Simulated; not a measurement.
# PrO2, PBE +U with spin-orbit coupling: a self-consistent calculation at fixed positions

Program: an electronic-structure code (development build), plane waves with its own PAW datasets. The cell is a known structure type with other elements put in, at an estimated volume, with no exact symmetry. It was generated, and needn't be a real material.

## Input

Lengths are in Å, energies in eV and positions fractional. Keys for the starting density, mixing and convergence are left out.

```yaml
crystal:
  lattice:
    - [0.0, 2.69447183, 2.69447183]
    - [2.69447183, 0.0, 2.69447183]
    - [2.69447183, 2.69447183, 0.0]
  atoms:
    - { symbol: Pr, position: [0.017332493, 0.005458217, 0.991505893] }
    - { symbol: O, position: [0.212692576, 0.222775825, 0.274905225] }
    - { symbol: O, position: [0.744299961, 0.734386561, 0.745067117] }
kpoints:
  mp_grid: { grid: [6, 6, 6], shift: [0.0, 0.0, 0.0] }
magnetization:
  noncollinear: true
  spin_orbit: true
scf:
  occupations: { method: fermi_dirac, width: 0.0497 }
hamiltonian:
  pseudopotentials: { kind: paw_fr }
  xc: pbe
  hubbard:
    projectors: all-electron-ortho-atomic
    sites: [{ species: Pr, l: f, u_eff: 6.31 }]
    double_counting: amf
basis:
  ecutwfc: 420
```

## Result

- Free energy: -8082.3979 eV per cell, -2694.1326 eV per atom (its zero depends on the PAW datasets)
- Energy extrapolated to zero smearing: -8082.3880 eV per cell
- Valence electrons: 25
- k-points at the start of the run: 112
- Spin: spinor wavefunctions, with every site's spin moment under 0.01 μB

Electrons near each atom are the smooth valence density's integral over a sphere (radii in Å: Pr 1.40, O 0.95). The spheres may overlap, only waves up to 11 Å⁻¹ are summed, and the values aren't ionic charges.

| Atom | Electrons |
|---|---|
| Pr 1 | 10.70 |
| O 2 | 5.68 |
| O 3 | 5.66 |

Eigenvalues of the Hubbard occupation matrices (spin and orbital together):

- Pr 1 4f: 0.02 0.02 0.03 0.03 0.03 0.03 0.03 0.03 0.04 0.04 0.10 0.10 0.89 0.89

Long-wave Fourier components of the smooth valence density, as its integral over the cell times exp(-iG·r), in electrons:

| h k l | d, Å | Re | Im |
|---|---|---|---|
| 0 0 1 | 3.111 | 5.08 | 0.36 |
| 0 1 0 | 3.111 | 6.28 | -0.15 |
| 1 0 0 | 3.111 | 6.82 | -0.51 |
| 1 1 1 | 3.111 | 5.55 | -0.59 |
| 0 1 1 | 2.695 | -3.56 | -0.51 |
| 1 0 1 | 2.695 | -3.57 | -0.87 |
| 1 1 0 | 2.695 | -3.26 | -2.90 |
| 1 2 1 | 1.905 | 7.31 | 1.64 |
| 2 1 1 | 1.905 | 7.24 | 1.47 |
| 0 1 -1 | 1.905 | 7.50 | 0.92 |
| 1 0 -1 | 1.905 | 7.42 | 0.76 |
| 1 1 2 | 1.905 | 7.62 | 0.74 |
| 1 -1 0 | 1.905 | 7.62 | -0.15 |
| 0 1 2 | 1.625 | 1.60 | 0.09 |

A later search on this cell and these settings reached a state 245 meV per atom lower, so the state above isn't the ground state. An open f shell has many self-consistent states, and a run often ends in a higher one.
